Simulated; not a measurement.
# Au2Rb2I6, PBE: a self-consistent calculation at fixed positions

Program: an electronic-structure code (development build), plane waves with its own PAW datasets. The cell matches entry 2206809 of the Crystallography Open Database, at 1.017 times its volume per atom.

## Input

Lengths are in Å, energies in eV and positions fractional. Keys for the starting density, mixing and convergence are left out.

```yaml
crystal:
  lattice:
    - [3.390744, 3.988424, 5.93528]
    - [3.390744, -3.988424, 5.93528]
    - [8.774332, 0.0, 0.0]
  atoms:
    - { symbol: Au, position: [0.0, 0.0, 0.0] }
    - { symbol: Au, position: [0.5, 0.5, 0.5] }
    - { symbol: Rb, position: [0.7328, 0.7328, 0.7643] }
    - { symbol: Rb, position: [0.2672, 0.2672, 0.2357] }
    - { symbol: I, position: [0.27012, 0.80132, 0.18228] }
    - { symbol: I, position: [0.19868, 0.72988, 0.81772] }
    - { symbol: I, position: [0.72988, 0.19868, 0.81772] }
    - { symbol: I, position: [0.80132, 0.27012, 0.18228] }
    - { symbol: I, position: [0.71716, 0.71716, 0.35074] }
    - { symbol: I, position: [0.28284, 0.28284, 0.64926] }
kpoints:
  mp_grid: { grid: [3, 3, 3], shift: [0.5, 0.5, 0.0] }
magnetization:
  spin_polarized: false
scf:
  occupations: { method: fermi_dirac }
  lower_state_search: "off"
hamiltonian:
  pseudopotentials: { kind: paw }
  xc: pbe
basis:
  ecutwfc: 420
```

## Result

- Free energy: -77917.6138 eV per cell, -7791.7614 eV per atom (its zero depends on the PAW datasets)
- Energy extrapolated to zero smearing: -77917.6102 eV per cell
- Valence electrons: 158
- k-points at the start of the run: 10
- Spin: not polarised

Electrons near each atom are the smooth valence density's integral over a sphere (radii in Å: Au 1.40, Rb 1.40, I 1.40). The spheres may overlap, only waves up to 11 Å⁻¹ are summed, and the values aren't ionic charges.

| Atom | Electrons |
|---|---|
| Au 1 | 17.86 |
| Au 2 | 17.81 |
| Rb 3 | 7.43 |
| Rb 4 | 7.43 |
| I 5 | 15.08 |
| I 6 | 15.08 |
| I 7 | 15.08 |
| I 8 | 15.08 |
| I 9 | 15.12 |
| I 10 | 15.12 |

Long-wave Fourier components of the smooth valence density, as the integral over the cell of the density times exp(-iG·r), in electrons:

| h k l | d, Å | Re | Im |
|---|---|---|---|
| 0 0 1 | 7.619 | 8.57 | 0.00 |
| 0 1 0 | 6.621 | -2.08 | 0.00 |
| 1 0 0 | 6.621 | -2.08 | 0.00 |
| 1 1 1 | 6.499 | 6.95 | 0.00 |
| 1 1 0 | 5.935 | 45.3 | 0.00 |
| 0 1 1 | 5.865 | 46.8 | 0.00 |
| 1 0 1 | 5.865 | 46.8 | 0.00 |
| 0 1 -1 | 4.428 | 27.2 | 0.00 |
| 1 0 -1 | 4.428 | 27.2 | 0.00 |
| 1 1 2 | 4.327 | 10.6 | 0.00 |
| 1 -1 0 | 3.988 | 15.5 | 0.00 |
| 1 2 1 | 3.956 | 12.9 | 0.00 |
| 2 1 1 | 3.956 | 12.9 | 0.00 |
| 1 1 -1 | 3.847 | 54.8 | 0.00 |

This state isn't known to be the ground state.
